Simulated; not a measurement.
# W2Mo4H, a composed functional: a self-consistent calculation at fixed positions

Program: an electronic-structure code (development build), plane waves with its own PAW datasets. The cell is a crystal's, with a point defect. It was generated, and needn't be a real material.

## Input

Lengths are in Å, energies in eV and positions fractional. Keys for the starting density, mixing and convergence are left out.

```yaml
crystal:
  lattice:
    - [-2.75339, 0.051752, 2.684923]
    - [2.764947, 0.01215, 2.69648]
    - [-0.039602, 5.490773, 0.063902]
  atoms:
    - { symbol: W, position: [0.979799, 0.035383, 0.003271] }
    - { symbol: W, position: [0.494108, 0.476764, 0.504016] }
    - { symbol: Mo, position: [0.98843, 0.504692, 0.263271] }
    - { symbol: Mo, position: [0.519393, 0.019982, 0.757903] }
    - { symbol: Mo, position: [0.008867, 0.541027, 0.768556] }
    - { symbol: Mo, position: [0.562337, 0.997265, 0.264444] }
    - { symbol: H, position: [0.96275, 0.061026, 0.485474] }
kpoints:
  mp_grid: { grid: [5, 5, 4], shift: [0.5, 0.0, 0.5] }
magnetization:
  spin_polarized: false
scf:
  occupations: { method: methfessel_paxton, width: 0.189 }
  lower_state_search: "off"
hamiltonian:
  pseudopotentials: { kind: paw }
  xc: { exchange: b88, correlation: pbe }
total_charge: 1
basis:
  ecutwfc: 420
```

## Result

- Free energy: -40753.2437 eV per cell, -5821.8920 eV per atom (its zero depends on the PAW datasets)
- Energy extrapolated to zero smearing: -40753.2440 eV per cell
- Valence electrons: 84
- k-points at the start of the run: 50
- Spin: not polarised

Electrons near each atom are the smooth valence density's integral over a sphere (radii in Å: W 1.40, Mo 1.40, H 0.66). The spheres may overlap, only waves up to 11 Å⁻¹ are summed, and the values aren't ionic charges.

| Atom | Electrons |
|---|---|
| W 1 | 14.33 |
| W 2 | 14.12 |
| Mo 3 | 13.84 |
| Mo 4 | 13.82 |
| Mo 5 | 13.73 |
| Mo 6 | 14.03 |
| H 7 | 0.60 |

Long-wave Fourier components of the smooth valence density, as its integral over the cell times exp(-iG·r), in electrons:

| h k l | d, Å | Re | Im |
|---|---|---|---|
| 0 0 1 | 5.489 | -0.93 | -0.02 |
| 0 1 0 | 3.861 | 0.79 | -2.03 |
| 1 0 0 | 3.844 | 1.40 | 6.09 |
| 1 0 1 | 3.189 | 19.1 | -0.21 |
| 0 1 1 | 3.168 | 13.6 | -0.33 |
| 0 1 -1 | 3.148 | 15.0 | -0.05 |
| 1 0 -1 | 3.109 | 12.1 | 1.81 |
| 1 -1 0 | 2.759 | -14.1 | 2.62 |
| 0 0 2 | 2.745 | -13.9 | 4.32 |
| 1 1 0 | 2.690 | -13.0 | 6.59 |
| 1 -1 1 | 2.479 | 2.52 | 1.65 |
| 1 -1 -1 | 2.451 | -3.82 | 2.45 |
| 1 1 1 | 2.438 | -1.76 | -1.31 |
| 1 1 -1 | 2.393 | 1.09 | -1.34 |

This state isn't known to be the ground state.
